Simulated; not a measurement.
# Te2Ga4Au4, r2SCANh: a self-consistent calculation at fixed positions

Program: an electronic-structure code (development build), plane waves with its own PAW datasets. The cell is a known structure type with other elements put in, at an estimated volume. It was generated, and needn't be a real material.

## Input

Lengths are in Å, energies in eV and positions fractional. Keys for the starting density, mixing and convergence are left out.

```yaml
crystal:
  lattice:
    - [0.0, 6.873849, 0.0]
    - [6.873849, 0.0, 0.0]
    - [3.436924, 3.436924, -5.074209]
  atoms:
    - { symbol: Te, position: [0.021, 0.021, 0.958] }
    - { symbol: Te, position: [0.771, 0.271, 0.458] }
    - { symbol: Ga, position: [0.61, 0.41, 0.18] }
    - { symbol: Ga, position: [0.16, 0.46, 0.68] }
    - { symbol: Ga, position: [0.21, 0.41, 0.18] }
    - { symbol: Ga, position: [0.16, 0.86, 0.68] }
    - { symbol: Au, position: [0.95, 0.67, 0.66] }
    - { symbol: Au, position: [0.42, 0.64, 0.16] }
    - { symbol: Au, position: [0.39, 0.67, 0.66] }
    - { symbol: Au, position: [0.42, 0.2, 0.16] }
kpoints:
  mp_grid: { grid: [2, 2, 2], shift: [0, 0, 0] }
magnetization:
  spin_polarized: false
scf:
  occupations: { method: fermi_dirac }
hamiltonian:
  pseudopotentials: { kind: paw }
  xc: r2scanh
basis:
  ecutwfc: 500
```

## Result

The hybrid ran on the mesh above. Its free energy and density were then corrected to a 3×3×4 mesh, by adding the change that an r2SCAN run showed between the two meshes.

- Free energy: -81784.6213 eV per cell, -8178.4621 eV per atom (its zero depends on the PAW datasets)
- Valence electrons: 160
- k-points at the start of the run: 4
- Spin: not polarised

Electrons near each atom are the smooth valence density's integral over a sphere (radii in Å: Te 1.40, Ga 1.40, Au 1.40). The spheres may overlap, only waves up to 11 Å⁻¹ are summed, and the values aren't ionic charges.

| Atom | Electrons |
|---|---|
| Te 1 | 14.18 |
| Te 2 | 14.18 |
| Ga 3 | 13.56 |
| Ga 4 | 13.56 |
| Ga 5 | 13.56 |
| Ga 6 | 13.56 |
| Au 7 | 18.46 |
| Au 8 | 18.46 |
| Au 9 | 18.46 |
| Au 10 | 18.46 |

Long-wave Fourier components of the smooth valence density, as its integral over the cell times exp(-iG·r), in electrons:

| h k l | d, Å | Re | Im |
|---|---|---|---|
| 0 1 0 | 5.691 | -32.8 | 4.32 |
| 0 1 1 | 5.691 | -32.8 | -4.32 |
| 1 0 0 | 5.691 | -4.32 | -32.8 |
| 1 0 1 | 5.691 | -4.32 | 32.8 |
| 1 1 0 | 3.510 | 31.3 | 14.0 |
| 1 1 2 | 3.510 | 31.3 | -14.0 |
| 1 -1 1 | 3.510 | 31.3 | -14.0 |
| 1 -1 -1 | 3.510 | 31.3 | 14.0 |
| 0 2 1 | 3.437 | 26.5 | 0.00 |
| 2 0 1 | 3.437 | 26.5 | 0.00 |
| 0 1 2 | 3.035 | 43.5 | 18.3 |
| 0 1 -1 | 3.035 | 43.5 | -18.3 |
| 1 0 2 | 3.035 | -18.3 | 43.5 |
| 1 0 -1 | 3.035 | -18.3 | -43.5 |

This state isn't known to be the ground state.
